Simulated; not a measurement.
# Cu2Ge2Cl8, r2SCAN: a self-consistent calculation at fixed positions

Program: an electronic-structure code (development build), plane waves with its own PAW datasets. The cell is a known structure type with other elements put in, at an estimated volume. It was generated, and needn't be a real material.

## Input

Lengths are in Å, energies in eV and positions fractional. Keys for the starting density, mixing and convergence are left out.

```yaml
crystal:
  lattice:
    - [5.414172, 0.0, 0.0]
    - [0.0, 5.414172, 0.0]
    - [0.0, 0.0, 10.204982]
  atoms:
    - { symbol: Cu, position: [0.0, 0.0, 0.5] }
    - { symbol: Cu, position: [0.0, 0.0, 0.0] }
    - { symbol: Ge, position: [0.0, 0.5, 0.25] }
    - { symbol: Ge, position: [0.5, 0.0, 0.75] }
    - { symbol: Cl, position: [0.2329, 0.26724, 0.37595] }
    - { symbol: Cl, position: [0.26724, 0.7671, 0.62405] }
    - { symbol: Cl, position: [0.7671, 0.73276, 0.37595] }
    - { symbol: Cl, position: [0.73276, 0.2329, 0.62405] }
    - { symbol: Cl, position: [0.2329, 0.73276, 0.12405] }
    - { symbol: Cl, position: [0.26724, 0.2329, 0.87595] }
    - { symbol: Cl, position: [0.7671, 0.26724, 0.12405] }
    - { symbol: Cl, position: [0.73276, 0.7671, 0.87595] }
kpoints:
  mp_grid: { grid: [4, 4, 2], shift: [0.5, 0.5, 0.0] }
magnetization:
  spin_polarized: false
scf:
  occupations: { method: fermi_dirac }
  lower_state_search: "off"
hamiltonian:
  pseudopotentials: { kind: paw }
  xc: r2scan
total_charge: -2
basis:
  ecutwfc: 500
```

## Result

- Free energy: -30532.4279 eV per cell, -2544.3690 eV per atom (its zero depends on the PAW datasets)
- Energy extrapolated to zero smearing: -30532.4278 eV per cell
- Valence electrons: 124
- k-points at the start of the run: 6
- Spin: not polarised

Electrons near each atom are the smooth valence density's integral over a sphere (radii in Å: Cu 1.40, Ge 1.40, Cl 1.28). The spheres may overlap, only waves up to 11 Å⁻¹ are summed, and the values aren't ionic charges.

| Atom | Electrons |
|---|---|
| Cu 1 | 18.69 |
| Cu 2 | 18.69 |
| Ge 3 | 13.53 |
| Ge 4 | 13.53 |
| Cl 5 | 6.39 |
| Cl 6 | 6.39 |
| Cl 7 | 6.39 |
| Cl 8 | 6.39 |
| Cl 9 | 6.39 |
| Cl 10 | 6.39 |
| Cl 11 | 6.39 |
| Cl 12 | 6.39 |

Long-wave Fourier components of the smooth valence density, as its integral over the cell times exp(-iG·r), in electrons:

| h k l | d, Å | Re | Im |
|---|---|---|---|
| 0 1 0 | 5.414 | 34.5 | 0.00 |
| 1 0 0 | 5.414 | 34.5 | 0.00 |
| 0 0 2 | 5.103 | 11.0 | 0.00 |
| 0 1 1 | 4.783 | 0.00 | 26.5 |
| 0 1 -1 | 4.783 | 0.00 | -26.5 |
| 1 0 1 | 4.783 | 0.00 | -26.5 |
| 1 0 -1 | 4.783 | 0.00 | 26.5 |
| 1 1 0 | 3.828 | 9.79 | 0.00 |
| 1 -1 0 | 3.828 | 9.79 | 0.00 |
| 0 1 2 | 3.713 | 31.5 | 0.00 |
| 0 1 -2 | 3.713 | 31.5 | 0.00 |
| 1 0 2 | 3.713 | 31.5 | 0.00 |
| 1 0 -2 | 3.713 | 31.5 | 0.00 |
| 1 1 2 | 3.062 | 49.0 | -28.8 |

This state isn't known to be the ground state.
